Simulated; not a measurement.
# Be2Li2P2HoBPt3, a composed functional: a self-consistent calculation at fixed positions

Program: an electronic-structure code (development build), plane waves with its own PAW datasets. The cell is a stack of two films. It was generated, and needn't be a real material.

## Input

Lengths are in Å, energies in eV and positions fractional. Keys for the starting density, mixing and convergence are left out.

```yaml
crystal:
  lattice:
    - [3.929449, 0.000765, -0.000958]
    - [-0.001172, -6.013274, -0.000282]
    - [-0.001794, 0.000344, 7.356011]
  atoms:
    - { symbol: Be, position: [0.230452, 0.711886, 0.350193] }
    - { symbol: Be, position: [0.724425, 0.714215, 0.119549] }
    - { symbol: Li, position: [0.726617, 0.371547, 0.349701] }
    - { symbol: Li, position: [0.229892, 0.049732, 0.116152] }
    - { symbol: P, position: [0.733925, 0.937486, 0.348529] }
    - { symbol: P, position: [0.227523, 0.495099, 0.10923] }
    - { symbol: Ho, position: [0.761032, 0.259417, 0.856307] }
    - { symbol: B, position: [0.255148, 0.760116, 0.865544] }
    - { symbol: Pt, position: [0.760023, 0.759449, 0.85905] }
    - { symbol: Pt, position: [0.245409, 0.013643, 0.643943] }
    - { symbol: Pt, position: [0.251774, 0.511936, 0.647211] }
kpoints:
  mp_grid: { grid: [5, 3, 3], shift: [0.5, 0.5, 0.0] }
magnetization:
  spin_polarized: false
scf:
  occupations: { method: fermi_dirac }
  lower_state_search: "off"
hamiltonian:
  pseudopotentials: { kind: paw }
  xc: { exchange: { pbe: 0.77, rpw86: 0.23 }, correlation: lyp }
basis:
  ecutwfc: 420
```

## Result

- Free energy: -51178.1756 eV per cell, -4652.5614 eV per atom (its zero depends on the PAW datasets)
- Energy extrapolated to zero smearing: -51177.8083 eV per cell
- Valence electrons: 98
- k-points at the start of the run: 23
- Spin: not polarised

Electrons near each atom are the smooth valence density's integral over a sphere (radii in Å: Be 1.31, Li 1.40, P 1.39, Ho 1.40, B 1.15, Pt 1.40). The spheres may overlap, only waves up to 11 Å⁻¹ are summed, and the values aren't ionic charges.

| Atom | Electrons |
|---|---|
| Be 1 | 1.90 |
| Be 2 | 2.80 |
| Li 3 | 2.62 |
| Li 4 | 2.71 |
| P 5 | 4.51 |
| P 6 | 4.63 |
| Ho 7 | 19.04 |
| B 8 | 3.34 |
| Pt 9 | 17.60 |
| Pt 10 | 16.90 |
| Pt 11 | 16.99 |

Long-wave Fourier components of the smooth valence density, as its integral over the cell times exp(-iG·r), in electrons:

| h k l | d, Å | Re | Im |
|---|---|---|---|
| 0 0 1 | 7.356 | 5.35 | 43.3 |
| 0 1 0 | 6.013 | -0.32 | 1.24 |
| 0 1 -1 | 4.656 | -3.65 | 0.40 |
| 0 1 1 | 4.655 | -0.40 | -0.34 |
| 1 0 0 | 3.929 | 2.14 | 0.72 |
| 0 0 2 | 3.678 | -13.9 | 4.23 |
| 1 0 -1 | 3.467 | 1.32 | 24.4 |
| 1 0 1 | 3.465 | 1.81 | 27.6 |
| 1 -1 0 | 3.290 | -3.43 | 1.22 |
| 1 1 0 | 3.289 | 4.17 | 0.50 |
| 0 1 -2 | 3.138 | -0.92 | 0.38 |
| 0 1 2 | 3.138 | 0.93 | 1.57 |
| 0 2 0 | 3.007 | -0.65 | 1.31 |
| 1 -1 -1 | 3.004 | -1.35 | 2.81 |

This state isn't known to be the ground state.
